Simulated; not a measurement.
# As2Cd2Ca, HSE06 with spin-orbit coupling: a self-consistent calculation at fixed positions

Program: an electronic-structure code (development build), plane waves with its own PAW datasets. The cell is a crystal's, with a point defect. It was generated, and needn't be a real material.

## Input

Lengths are in Å, energies in eV and positions fractional. Keys for the starting density, mixing and convergence are left out.

```yaml
crystal:
  lattice:
    - [4.341034, -0.054969, 0.206847]
    - [-2.218122, 3.911458, -0.069266]
    - [0.338418, 0.06453, 7.281965]
  atoms:
    - { symbol: As, position: [0.335606, 0.657629, 0.234093] }
    - { symbol: Cd, position: [0.629408, 0.353417, 0.786124] }
    - { symbol: As, position: [0.329556, 0.659169, 0.605623] }
    - { symbol: Cd, position: [0.664982, 0.348743, 0.377374] }
    - { symbol: Ca, position: [0.995233, 0.051323, 0.020119] }
kpoints:
  mp_grid: { grid: [3, 3, 2], shift: [0, 0, 0] }
magnetization:
  noncollinear: true
  spin_orbit: true
scf:
  occupations: { method: gaussian, width: 0.0698 }
hamiltonian:
  pseudopotentials: { kind: paw_fr }
  xc: hse06
basis:
  ecutwfc: 420
```

## Result

The hybrid ran on the mesh above. Its free energy and density were then corrected to a 5×5×3 mesh, by adding the change that a PBE run showed between the two meshes.

- Free energy: -28045.9146 eV per cell, -5609.1829 eV per atom (its zero depends on the PAW datasets)
- Valence electrons: 80
- k-points at the start of the run: 10
- Spin: spinor wavefunctions, with every site's spin moment under 0.01 μB

Electrons near each atom are the smooth valence density's integral over a sphere (radii in Å: As 1.40, Cd 1.40, Ca 1.40). The spheres may overlap, only waves up to 11 Å⁻¹ are summed, and the values aren't ionic charges.

| Atom | Electrons |
|---|---|
| As 1 | 14.14 |
| Cd 2 | 18.83 |
| As 3 | 13.92 |
| Cd 4 | 18.71 |
| Ca 5 | 8.45 |

Long-wave Fourier components of the smooth valence density, as its integral over the cell times exp(-iG·r), in electrons:

| h k l | d, Å | Re | Im |
|---|---|---|---|
| 0 0 1 | 7.257 | -9.92 | -1.18 |
| 0 1 0 | 3.882 | -24.7 | -7.65 |
| 1 -1 0 | 3.822 | -13.1 | -6.49 |
| 1 0 0 | 3.737 | -23.1 | 4.60 |
| 0 0 2 | 3.628 | -15.2 | 6.71 |
| 1 -1 1 | 3.489 | 22.2 | 4.50 |
| 1 0 1 | 3.453 | 7.63 | -2.90 |
| 0 1 1 | 3.451 | 20.2 | -3.50 |
| 0 1 -1 | 3.396 | 7.52 | -1.30 |
| 1 -1 -1 | 3.283 | 3.97 | -0.74 |
| 1 0 -1 | 3.206 | 16.8 | 3.05 |
| 1 -1 2 | 2.734 | 36.6 | 4.15 |
| 1 0 2 | 2.730 | -8.23 | -7.93 |
| 0 1 2 | 2.677 | 38.1 | -4.59 |

This state isn't known to be the ground state.
